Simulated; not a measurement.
# O2Ba4Cu4Bi4, PBE: a self-consistent calculation at fixed positions

Program: an electronic-structure code (development build), plane waves with its own PAW datasets. The cell is a known structure type with other elements put in, at an estimated volume. It was generated, and needn't be a real material.

## Input

Lengths are in Å, energies in eV and positions fractional. Keys for the starting density, mixing and convergence are left out.

```yaml
crystal:
  lattice:
    - [2.385686, 4.132129, 0.0]
    - [-2.385686, 4.132129, 0.0]
    - [0.0, 0.0, 19.96466]
  atoms:
    - { symbol: O, position: [0.3333, 0.3334, 0.75] }
    - { symbol: O, position: [0.6666, 0.6667, 0.25] }
    - { symbol: Ba, position: [0.0, 0.0, 0.0] }
    - { symbol: Ba, position: [0.0, 0.0, 0.5] }
    - { symbol: Cu, position: [0.3333, 0.3334, 0.6499], spin: 1.0 }
    - { symbol: Cu, position: [0.6666, 0.6667, 0.1499], spin: 1.0 }
    - { symbol: Cu, position: [0.3333, 0.3334, 0.8501], spin: 1.0 }
    - { symbol: Cu, position: [0.6667, 0.6667, 0.3501], spin: 1.0 }
    - { symbol: Bi, position: [0.3333, 0.3334, 0.3883] }
    - { symbol: Bi, position: [0.6666, 0.6667, 0.8883] }
    - { symbol: Bi, position: [0.3333, 0.3334, 0.1117] }
    - { symbol: Bi, position: [0.6667, 0.6667, 0.6117] }
    - { symbol: Ba, position: [0.0, 0.0, 0.25] }
    - { symbol: Ba, position: [0.0, 0.0, 0.75] }
kpoints:
  mp_grid: { grid: [4, 4, 1], shift: [0.0, 0.0, 0.5] }
magnetization:
  spin_polarized: true
scf:
  occupations: { method: fermi_dirac }
hamiltonian:
  pseudopotentials: { kind: paw }
  xc: pbe
basis:
  ecutwfc: 420
```

## Result

- Free energy: -101026.1317 eV per cell, -7216.1523 eV per atom (its zero depends on the PAW datasets)
- Energy extrapolated to zero smearing: -101025.9811 eV per cell
- Valence electrons: 188
- k-points at the start of the run: 10
- Spin: collinear, with every site's spin moment under 0.01 μB

Electrons near each atom are the smooth valence density's integral over a sphere (radii in Å: O 0.95, Ba 1.40, Cu 1.40, Bi 1.40). The spheres may overlap, only waves up to 11 Å⁻¹ are summed, and the values aren't ionic charges.

| Atom | Electrons |
|---|---|
| O 1 | 5.58 |
| O 2 | 5.58 |
| Ba 3 | 7.32 |
| Ba 4 | 7.32 |
| Cu 5 | 18.39 |
| Cu 6 | 18.39 |
| Cu 7 | 18.39 |
| Cu 8 | 18.39 |
| Bi 9 | 12.87 |
| Bi 10 | 12.87 |
| Bi 11 | 12.87 |
| Bi 12 | 12.87 |
| Ba 13 | 7.33 |
| Ba 14 | 7.33 |

Long-wave Fourier components of the smooth valence density, as its integral over the cell times exp(-iG·r), in electrons:

| h k l | d, Å | Re | Im |
|---|---|---|---|
| 0 0 2 | 9.982 | -25.2 | 0.00 |
| 0 0 4 | 4.991 | -62.6 | 0.00 |
| 0 1 0 | 4.132 | -37.4 | 0.02 |
| 1 0 0 | 4.132 | -37.3 | -0.01 |
| 1 1 0 | 4.132 | -37.3 | 0.01 |
| 0 1 1 | 4.046 | 31.4 | -0.01 |
| 0 1 -1 | 4.046 | -31.4 | 0.01 |
| 1 0 1 | 4.046 | 31.4 | 0.00 |
| 1 0 -1 | 4.046 | -31.4 | -0.01 |
| 1 1 1 | 4.046 | -31.4 | 0.00 |
| 1 1 -1 | 4.046 | 31.4 | -0.01 |
| 0 1 2 | 3.818 | 11.4 | 0.00 |
| 0 1 -2 | 3.818 | 11.4 | 0.00 |
| 1 0 2 | 3.818 | 11.4 | 0.01 |

This state isn't known to be the ground state.
